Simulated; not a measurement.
# PrSi2Rh2, PBE: a self-consistent calculation at fixed positions

Program: an electronic-structure code (development build), plane waves with its own PAW datasets. The cell is a known structure type with other elements put in, then strained and with its atoms displaced. It was generated, and needn't be a real material.

## Input

Lengths are in Å, energies in eV and positions fractional. Keys for the starting density, mixing and convergence are left out.

```yaml
crystal:
  lattice:
    - [-0.028284, 3.970572, -0.031066]
    - [4.152138, -0.028284, 0.056931]
    - [1.991875, 2.00937, -5.082047]
  atoms:
    - { symbol: Pr, position: [0.029499, 0.983906, 0.9999] }
    - { symbol: Si, position: [0.390902, 0.366797, 0.243649] }
    - { symbol: Si, position: [0.640507, 0.632026, 0.760911] }
    - { symbol: Rh, position: [0.724335, 0.252251, 0.514965] }
    - { symbol: Rh, position: [0.234326, 0.733448, 0.516537] }
kpoints:
  mp_grid: { grid: [5, 5, 4], shift: [0.0, 0.5, 0.5] }
magnetization:
  spin_polarized: false
scf:
  occupations: { method: fermi_dirac }
  lower_state_search: "off"
hamiltonian:
  pseudopotentials: { kind: paw }
  xc: pbe
basis:
  ecutwfc: 420
```

## Result

- Free energy: -21016.5814 eV per cell, -4203.3163 eV per atom (its zero depends on the PAW datasets)
- Energy extrapolated to zero smearing: -21016.3742 eV per cell
- Valence electrons: 55
- k-points at the start of the run: 50
- Spin: not polarised

Electrons near each atom are the smooth valence density's integral over a sphere (radii in Å: Pr 1.40, Si 1.40, Rh 1.40). The spheres may overlap, only waves up to 11 Å⁻¹ are summed, and the values aren't ionic charges.

| Atom | Electrons |
|---|---|
| Pr 1 | 10.45 |
| Si 2 | 3.75 |
| Si 3 | 3.98 |
| Rh 4 | 16.53 |
| Rh 5 | 16.55 |

Long-wave Fourier components of the smooth valence density, as its integral over the cell times exp(-iG·r), in electrons:

| h k l | d, Å | Re | Im |
|---|---|---|---|
| 0 0 1 | 5.093 | -18.9 | 2.85 |
| 0 1 0 | 3.881 | 3.50 | 0.71 |
| 0 1 1 | 3.808 | 5.93 | 0.72 |
| 1 0 1 | 3.718 | 5.45 | -1.02 |
| 1 0 0 | 3.680 | 3.86 | -1.20 |
| 1 -1 0 | 2.889 | -13.7 | -3.47 |
| 1 1 1 | 2.850 | -13.5 | -2.22 |
| 0 1 -1 | 2.664 | 6.84 | 0.67 |
| 1 0 2 | 2.600 | 4.35 | -0.88 |
| 0 1 2 | 2.594 | 4.22 | 0.57 |
| 1 0 -1 | 2.561 | 5.45 | -0.77 |
| 0 0 2 | 2.547 | 20.8 | -3.57 |
| 1 -1 1 | 2.546 | 22.2 | -1.41 |
| 1 1 0 | 2.495 | 21.5 | 2.79 |

This state isn't known to be the ground state.
